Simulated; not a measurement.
# Ir3ScB, a composed functional: a self-consistent calculation at fixed positions

Program: an electronic-structure code (development build), plane waves with its own PAW datasets. The cell is disordered. It was generated, and needn't be a real material.

## Input

Lengths are in Å, energies in eV and positions fractional. Keys for the starting density, mixing and convergence are left out.

```yaml
crystal:
  lattice:
    - [4.205849, -0.053144, -0.112531]
    - [0.642323, 3.852351, -0.445197]
    - [-0.494903, 0.653567, 3.973203]
  atoms:
    - { symbol: Ir, position: [0.147119, 0.446163, 0.414132] }
    - { symbol: Ir, position: [0.152319, 0.997755, 0.039203] }
    - { symbol: Ir, position: [0.586492, 0.524589, 0.130889] }
    - { symbol: Sc, position: [0.788532, 0.993346, 0.492483] }
    - { symbol: B, position: [0.620683, 0.006972, 0.959613] }
kpoints:
  mp_grid: { grid: [5, 5, 5], shift: [0.5, 0.5, 0.5] }
magnetization:
  spin_polarized: false
scf:
  occupations: { method: methfessel_paxton, width: 0.027 }
  lower_state_search: "off"
hamiltonian:
  pseudopotentials: { kind: paw }
  xc: { exchange: slater, correlation: lyp }
basis:
  ecutwfc: 420
```

## Result

- Free energy: -36889.7345 eV per cell, -7377.9469 eV per atom (its zero depends on the PAW datasets)
- Energy extrapolated to zero smearing: -36889.7345 eV per cell
- Valence electrons: 65
- k-points at the start of the run: 63
- Spin: not polarised

Electrons near each atom are the smooth valence density's integral over a sphere (radii in Å: Ir 1.40, Sc 1.40, B 1.15). The spheres may overlap, only waves up to 11 Å⁻¹ are summed, and the values aren't ionic charges.

| Atom | Electrons |
|---|---|
| Ir 1 | 16.55 |
| Ir 2 | 16.69 |
| Ir 3 | 16.81 |
| Sc 4 | 10.80 |
| B 5 | 3.51 |

Long-wave Fourier components of the smooth valence density, as its integral over the cell times exp(-iG·r), in electrons:

| h k l | d, Å | Re | Im |
|---|---|---|---|
| 1 0 0 | 4.106 | 4.59 | -4.65 |
| 0 0 1 | 4.006 | 3.76 | -18.4 |
| 0 1 0 | 3.879 | -1.69 | -1.73 |
| 1 0 -1 | 3.122 | -5.93 | -4.46 |
| 1 1 0 | 3.076 | 5.58 | -1.69 |
| 0 1 1 | 2.861 | 5.10 | 12.6 |
| 0 1 -1 | 2.718 | 5.66 | -5.30 |
| 1 0 1 | 2.667 | -8.85 | -1.42 |
| 1 -1 0 | 2.619 | 10.9 | 3.97 |
| 1 1 -1 | 2.535 | 16.0 | -16.0 |
| 1 1 1 | 2.354 | 8.99 | -19.0 |
| 1 -1 -1 | 2.340 | 8.30 | -12.9 |
| 1 -1 1 | 2.068 | 7.19 | -19.0 |
| 2 0 0 | 2.053 | -4.57 | -15.1 |

This state isn't known to be the ground state.
